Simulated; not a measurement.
# K2PbSe2O8, r2SCAN: a self-consistent calculation at fixed positions

Program: an electronic-structure code (development build), plane waves with its own PAW datasets. The cell is a known structure type with other elements put in, at an estimated volume. It was generated, and needn't be a real material.

## Input

Lengths are in Å, energies in eV and positions fractional. Keys for the starting density, mixing and convergence are left out.

```yaml
crystal:
  lattice:
    - [2.806151, 4.860394, 0.0]
    - [-2.806151, 4.860394, 0.0]
    - [0.0, -3.240259, 7.100546]
  atoms:
    - { symbol: K, position: [0.79833, 0.79834, 0.395] }
    - { symbol: K, position: [0.20167, 0.20166, 0.605] }
    - { symbol: Pb, position: [0.0, 0.0, 0.0] }
    - { symbol: Se, position: [0.4033, 0.4033, 0.2099] }
    - { symbol: Se, position: [0.5967, 0.5967, 0.7901] }
    - { symbol: O, position: [0.333, 0.333, 0.999] }
    - { symbol: O, position: [0.667, 0.667, 0.001] }
    - { symbol: O, position: [0.723, 0.279, 0.281] }
    - { symbol: O, position: [0.279, 0.723, 0.281] }
    - { symbol: O, position: [0.279, 0.279, 0.281] }
    - { symbol: O, position: [0.721, 0.721, 0.719] }
    - { symbol: O, position: [0.721, 0.277, 0.719] }
    - { symbol: O, position: [0.277, 0.721, 0.719] }
kpoints:
  mp_grid: { grid: [4, 4, 3], shift: [0.5, 0.5, 0.0] }
magnetization:
  spin_polarized: false
scf:
  occupations: { method: fermi_dirac }
  lower_state_search: "off"
hamiltonian:
  pseudopotentials: { kind: paw }
  xc: r2scan
basis:
  ecutwfc: 500
```

## Result

- Free energy: -30503.5321 eV per cell, -2346.4255 eV per atom (its zero depends on the PAW datasets)
- Energy extrapolated to zero smearing: -30503.5321 eV per cell
- Valence electrons: 112
- k-points at the start of the run: 16
- Spin: not polarised

Electrons near each atom are the smooth valence density's integral over a sphere (radii in Å: K 1.40, Pb 1.40, Se 1.40, O 0.95). The spheres may overlap, only waves up to 11 Å⁻¹ are summed, and the values aren't ionic charges.

| Atom | Electrons |
|---|---|
| K 1 | 7.83 |
| K 2 | 7.83 |
| Pb 3 | 11.65 |
| Se 4 | 20.79 |
| Se 5 | 20.79 |
| O 6 | 6.07 |
| O 7 | 6.07 |
| O 8 | 6.03 |
| O 9 | 6.03 |
| O 10 | 6.03 |
| O 11 | 6.03 |
| O 12 | 6.03 |
| O 13 | 6.03 |

Long-wave Fourier components of the smooth valence density, as its integral over the cell times exp(-iG·r), in electrons:

| h k l | d, Å | Re | Im |
|---|---|---|---|
| 0 0 1 | 7.101 | 11.7 | 0.00 |
| 0 1 0 | 4.739 | -18.2 | 0.00 |
| 1 1 -1 | 4.739 | -18.2 | 0.00 |
| 1 0 0 | 4.739 | -18.2 | 0.00 |
| 1 1 0 | 4.422 | 13.9 | 0.00 |
| 0 1 -1 | 4.422 | 13.9 | 0.00 |
| 1 0 -1 | 4.422 | 13.9 | 0.00 |
| 0 1 1 | 3.590 | -18.3 | 0.00 |
| 1 0 1 | 3.590 | -18.3 | 0.00 |
| 1 1 -2 | 3.590 | -18.3 | 0.00 |
| 0 0 2 | 3.550 | -26.3 | 0.00 |
| 1 1 1 | 3.204 | 36.5 | 0.00 |
| 0 1 -2 | 3.204 | 36.5 | 0.00 |
| 1 0 -2 | 3.204 | 36.5 | 0.00 |

This state isn't known to be the ground state.
